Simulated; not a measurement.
# Sc2Al2P2Re2, a composed functional: a self-consistent calculation at fixed positions

Program: an electronic-structure code (development build), plane waves with its own PAW datasets. The cell is a known structure type with other elements put in, at an estimated volume. It was generated, and needn't be a real material.

## Input

Lengths are in Å, energies in eV and positions fractional. Keys for the starting density, mixing and convergence are left out.

```yaml
crystal:
  lattice:
    - [1.818893, 3.150409, 0.0]
    - [-1.818893, 3.150409, 0.0]
    - [0.0, -2.100273, 11.20235]
  atoms:
    - { symbol: Sc, position: [0.0, 0.0, 0.0] }
    - { symbol: Sc, position: [0.5, 0.5, 0.5] }
    - { symbol: Al, position: [0.73919, 0.73919, 0.21757] }
    - { symbol: Al, position: [0.26081, 0.26081, 0.78243] }
    - { symbol: P, position: [0.19972, 0.19972, 0.59916] }
    - { symbol: P, position: [0.80028, 0.80028, 0.40084] }
    - { symbol: Re, position: [0.61816, 0.61816, 0.85448] }
    - { symbol: Re, position: [0.38184, 0.38184, 0.14552] }
kpoints:
  mp_grid: { grid: [6, 6, 2], shift: [0.0, 0.0, 0.0] }
magnetization:
  spin_polarized: false
scf:
  occupations: { method: methfessel_paxton, width: 0.0582 }
  lower_state_search: "off"
hamiltonian:
  pseudopotentials: { kind: paw }
  xc: { exchange: { slater: 0.81, pbe: 0.19 }, correlation: pbe }
basis:
  ecutwfc: 420
```

## Result

- Free energy: -27777.5303 eV per cell, -3472.1913 eV per atom (its zero depends on the PAW datasets)
- Energy extrapolated to zero smearing: -27777.5304 eV per cell
- Valence electrons: 68
- k-points at the start of the run: 26
- Spin: not polarised

Electrons near each atom are the smooth valence density's integral over a sphere (radii in Å: Sc 1.40, Al 1.40, P 1.39, Re 1.40). The spheres may overlap, only waves up to 11 Å⁻¹ are summed, and the values aren't ionic charges.

| Atom | Electrons |
|---|---|
| Sc 1 | 10.10 |
| Sc 2 | 10.41 |
| Al 3 | 3.53 |
| Al 4 | 3.53 |
| P 5 | 4.89 |
| P 6 | 4.89 |
| Re 7 | 14.07 |
| Re 8 | 14.07 |

Long-wave Fourier components of the smooth valence density, as its integral over the cell times exp(-iG·r), in electrons:

| h k l | d, Å | Re | Im |
|---|---|---|---|
| 0 0 1 | 11.202 | 11.0 | 0.00 |
| 0 0 2 | 5.601 | 10.8 | 0.00 |
| 0 0 3 | 3.734 | -18.3 | 0.00 |
| 0 1 0 | 3.137 | -11.6 | 0.00 |
| 1 1 -1 | 3.137 | -11.6 | 0.00 |
| 1 0 0 | 3.137 | -11.6 | 0.00 |
| 1 1 0 | 3.096 | 10.2 | 0.00 |
| 0 1 -1 | 3.096 | 10.2 | 0.00 |
| 1 0 -1 | 3.096 | 10.2 | 0.00 |
| 0 1 1 | 2.950 | -1.47 | 0.00 |
| 1 1 -2 | 2.950 | -1.47 | 0.00 |
| 1 0 1 | 2.950 | -1.47 | 0.00 |
| 1 1 1 | 2.853 | 15.9 | 0.00 |
| 0 1 -2 | 2.853 | 15.9 | 0.00 |

This state isn't known to be the ground state.
